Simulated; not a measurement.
# Na2Cd2As2, PBE0: a self-consistent calculation at fixed positions

Program: an electronic-structure code (development build), plane waves with its own PAW datasets. The cell is a known structure type with other elements put in, at an estimated volume. It was generated, and needn't be a real material.

## Input

Lengths are in Å, energies in eV and positions fractional. Keys for the starting density, mixing and convergence are left out.

```yaml
crystal:
  lattice:
    - [4.199409, 0.0, 0.0]
    - [-2.099704, 3.636798, 0.0]
    - [0.0, 0.0, 9.836731]
  atoms:
    - { symbol: Na, position: [0.0, 0.0, 0.0] }
    - { symbol: Na, position: [0.0, 0.0, 0.5] }
    - { symbol: Cd, position: [0.3333, 0.6667, 0.75] }
    - { symbol: Cd, position: [0.6666, 0.3333, 0.25] }
    - { symbol: As, position: [0.3333, 0.6667, 0.25] }
    - { symbol: As, position: [0.6666, 0.3333, 0.75] }
kpoints:
  mp_grid: { grid: [3, 3, 1], shift: [0, 0, 0] }
magnetization:
  spin_polarized: false
scf:
  occupations: { method: fermi_dirac }
hamiltonian:
  pseudopotentials: { kind: paw }
  xc: pbe0
basis:
  ecutwfc: 420
```

## Result

The hybrid ran on the mesh above. Its free energy and density were then corrected to a 5×5×2 mesh, by adding the change that a PBE run showed between the two meshes.

- Free energy: -29204.0553 eV per cell, -4867.3426 eV per atom (its zero depends on the PAW datasets)
- Valence electrons: 88
- k-points at the start of the run: 4
- Spin: not polarised

Electrons near each atom are the smooth valence density's integral over a sphere (radii in Å: Na 1.40, Cd 1.40, As 1.40). The spheres may overlap, only waves up to 11 Å⁻¹ are summed, and the values aren't ionic charges.

| Atom | Electrons |
|---|---|
| Na 1 | 8.15 |
| Na 2 | 8.15 |
| Cd 3 | 19.07 |
| Cd 4 | 19.07 |
| As 5 | 14.36 |
| As 6 | 14.36 |

Long-wave Fourier components of the smooth valence density, as the integral over the cell of the density times exp(-iG·r), in electrons:

| h k l | d, Å | Re | Im |
|---|---|---|---|
| 0 0 2 | 4.918 | -44.2 | 0.00 |
| 0 1 0 | 3.637 | -12.2 | 0.00 |
| 1 0 0 | 3.637 | -12.2 | -0.01 |
| 1 -1 0 | 3.637 | -12.2 | -0.01 |
| 0 1 1 | 3.411 | -6.16 | 0.00 |
| 0 1 -1 | 3.411 | 6.16 | 0.00 |
| 1 0 1 | 3.411 | 6.16 | 0.00 |
| 1 0 -1 | 3.411 | -6.16 | 0.00 |
| 1 -1 1 | 3.411 | -6.16 | 0.00 |
| 1 -1 -1 | 3.411 | 6.16 | 0.00 |
| 0 1 2 | 2.924 | 36.2 | 0.00 |
| 0 1 -2 | 2.924 | 36.2 | 0.00 |
| 1 0 2 | 2.924 | 36.3 | 0.01 |
| 1 0 -2 | 2.924 | 36.3 | 0.01 |

This state isn't known to be the ground state.
